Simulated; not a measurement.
# NiV2Se4, r2SCAN with spin-orbit coupling: a self-consistent calculation at fixed positions

Program: an electronic-structure code (development build), plane waves with its own PAW datasets. The cell matches entry 4344328 of the Crystallography Open Database, at 1.028 times its volume per atom.

## Input

Lengths are in Å, energies in eV and positions fractional. Keys for the starting density, mixing and convergence are left out.

```yaml
crystal:
  lattice:
    - [0.0, 3.468974, 0.0]
    - [6.529686, -1.734487, 0.0]
    - [2.795053, 0.0, -5.533261]
  atoms:
    - { symbol: Ni, position: [0.0, 0.0, 0.0], spin: 2, spin_axis: [0.0, 1.0, 0.0] }
    - { symbol: V, position: [0.7408, 0.4816, 0.3049], spin: 2, spin_axis: [0.0, 1.0, 0.0] }
    - { symbol: V, position: [0.2592, 0.5184, 0.6951], spin: 2, spin_axis: [0.0, 1.0, 0.0] }
    - { symbol: Se, position: [0.6375, 0.275, 0.027] }
    - { symbol: Se, position: [0.3625, 0.725, 0.973] }
    - { symbol: Se, position: [0.1108, 0.2216, 0.5512] }
    - { symbol: Se, position: [0.8892, 0.7784, 0.4488] }
kpoints:
  mp_grid: { grid: [5, 3, 3], shift: [0.5, 0.5, 0.0] }
magnetization:
  noncollinear: true
  spin_orbit: true
scf:
  occupations: { method: fermi_dirac, width: 0.0307 }
hamiltonian:
  pseudopotentials: { kind: paw_fr }
  xc: r2scan
basis:
  ecutwfc: 500
```

## Result

- Free energy: -33580.8271 eV per cell, -4797.2610 eV per atom (its zero depends on the PAW datasets)
- Energy extrapolated to zero smearing: -33580.8209 eV per cell
- Valence electrons: 108
- k-points at the start of the run: 23
- Spin: spinor wavefunctions
- Total spin moment of the cell: about (0.0, 5.7, 0.0) μB

Electrons near each atom are the smooth valence density's integral over a sphere (radii in Å: Ni 1.38, V 1.40, Se 1.40). The spheres may overlap, only waves up to 11 Å⁻¹ are summed, and the values aren't ionic charges. The spin moments are the program's own, under a smooth weight round each atom that overlaps its neighbours', so an atom can show some of a neighbour's spin and they needn't add up to the total.

| Atom | Electrons | Spin moment (x, y, z), μB |
|---|---|---|
| Ni 1 | 17.45 | 0.00, 1.20, 0.00 |
| V 2 | 12.32 | 0.00, 1.83, 0.00 |
| V 3 | 12.32 | 0.00, 1.83, 0.00 |
| Se 4 | 15.20 | 0.00, 0.07, 0.00 |
| Se 5 | 15.20 | 0.00, 0.07, 0.00 |
| Se 6 | 15.30 | 0.00, 0.01, 0.00 |
| Se 7 | 15.30 | 0.00, 0.01, 0.00 |

Long-wave Fourier components of the smooth valence density, as its integral over the cell times exp(-iG·r), in electrons:

| h k l | d, Å | Re | Im |
|---|---|---|---|
| 0 1 0 | 5.828 | -5.34 | 0.00 |
| 0 0 1 | 5.533 | 9.81 | 0.00 |
| 0 1 1 | 5.412 | 16.3 | 0.00 |
| 0 1 -1 | 3.332 | 11.3 | 0.00 |
| 1 0 0 | 3.325 | 15.8 | 0.00 |
| 1 -1 0 | 3.325 | 15.8 | 0.00 |
| 0 2 1 | 3.253 | 14.6 | 0.00 |
| 0 1 2 | 3.099 | 7.46 | 0.00 |
| 1 -1 -1 | 3.027 | 6.93 | 0.00 |
| 1 0 1 | 3.027 | 6.93 | 0.00 |
| 0 2 0 | 2.914 | -11.2 | 0.00 |
| 0 0 2 | 2.767 | 36.9 | 0.00 |
| 0 2 2 | 2.706 | -36.6 | 0.00 |
| 1 0 -1 | 2.701 | -35.7 | 0.00 |

This state isn't known to be the ground state.
